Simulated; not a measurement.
# TbO3Cr, a composed functional: a self-consistent calculation at fixed positions

Program: an electronic-structure code (development build), plane waves with its own PAW datasets. The cell is a known structure type with other elements put in, at an estimated volume. It was generated, and needn't be a real material.

## Input

Lengths are in Å, energies in eV and positions fractional. Keys for the starting density, mixing and convergence are left out.

```yaml
crystal:
  lattice:
    - [3.83970022, 0.0, 0.0]
    - [0.0, 3.83970022, 0.0]
    - [0.0, 0.0, 3.83970022]
  atoms:
    - { symbol: Tb, position: [0.0, 0.0, 0.0] }
    - { symbol: O, position: [0.5, 0.5, 0.0] }
    - { symbol: O, position: [0.0, 0.5, 0.5] }
    - { symbol: O, position: [0.5, 0.0, 0.5] }
    - { symbol: Cr, position: [0.5, 0.5, 0.5] }
kpoints:
  mp_grid: { grid: [5, 5, 5], shift: [0.0, 0.0, 0.0] }
magnetization:
  spin_polarized: false
scf:
  occupations: { method: gaussian, width: 0.2094 }
  lower_state_search: "off"
hamiltonian:
  pseudopotentials: { kind: paw }
  xc: { exchange: slater, correlation: none }
basis:
  ecutwfc: 420
```

## Result

- Free energy: -14444.3297 eV per cell, -2888.8659 eV per atom (its zero depends on the PAW datasets)
- Energy extrapolated to zero smearing: -14443.9713 eV per cell
- Valence electrons: 51
- k-points at the start of the run: 10
- Spin: not polarised

Electrons near each atom are the smooth valence density's integral over a sphere (radii in Å: Tb 1.40, O 0.95, Cr 1.40). The spheres may overlap, only waves up to 11 Å⁻¹ are summed, and the values aren't ionic charges.

| Atom | Electrons |
|---|---|
| Tb 1 | 16.72 |
| O 2 | 5.65 |
| O 3 | 5.65 |
| O 4 | 5.65 |
| Cr 5 | 14.72 |

Long-wave Fourier components of the smooth valence density, as the integral over the cell of the density times exp(-iG·r), in electrons:

| h k l | d, Å | Re | Im |
|---|---|---|---|
| 0 0 1 | 3.840 | -2.01 | 0.00 |
| 0 1 0 | 3.840 | -2.01 | 0.00 |
| 1 0 0 | 3.840 | -2.01 | 0.00 |
| 0 1 1 | 2.715 | 15.2 | 0.00 |
| 0 1 -1 | 2.715 | 15.2 | 0.00 |
| 1 0 1 | 2.715 | 15.2 | 0.00 |
| 1 0 -1 | 2.715 | 15.2 | 0.00 |
| 1 1 0 | 2.715 | 15.2 | 0.00 |
| 1 -1 0 | 2.715 | 15.2 | 0.00 |
| 1 1 1 | 2.217 | 11.7 | 0.00 |
| 1 1 -1 | 2.217 | 11.7 | 0.00 |
| 1 -1 1 | 2.217 | 11.7 | 0.00 |
| 1 -1 -1 | 2.217 | 11.7 | 0.00 |
| 0 0 2 | 1.920 | 21.9 | 0.00 |

This state isn't known to be the ground state. Spin polarisation was switched off, and a magnetic state may lie much lower.
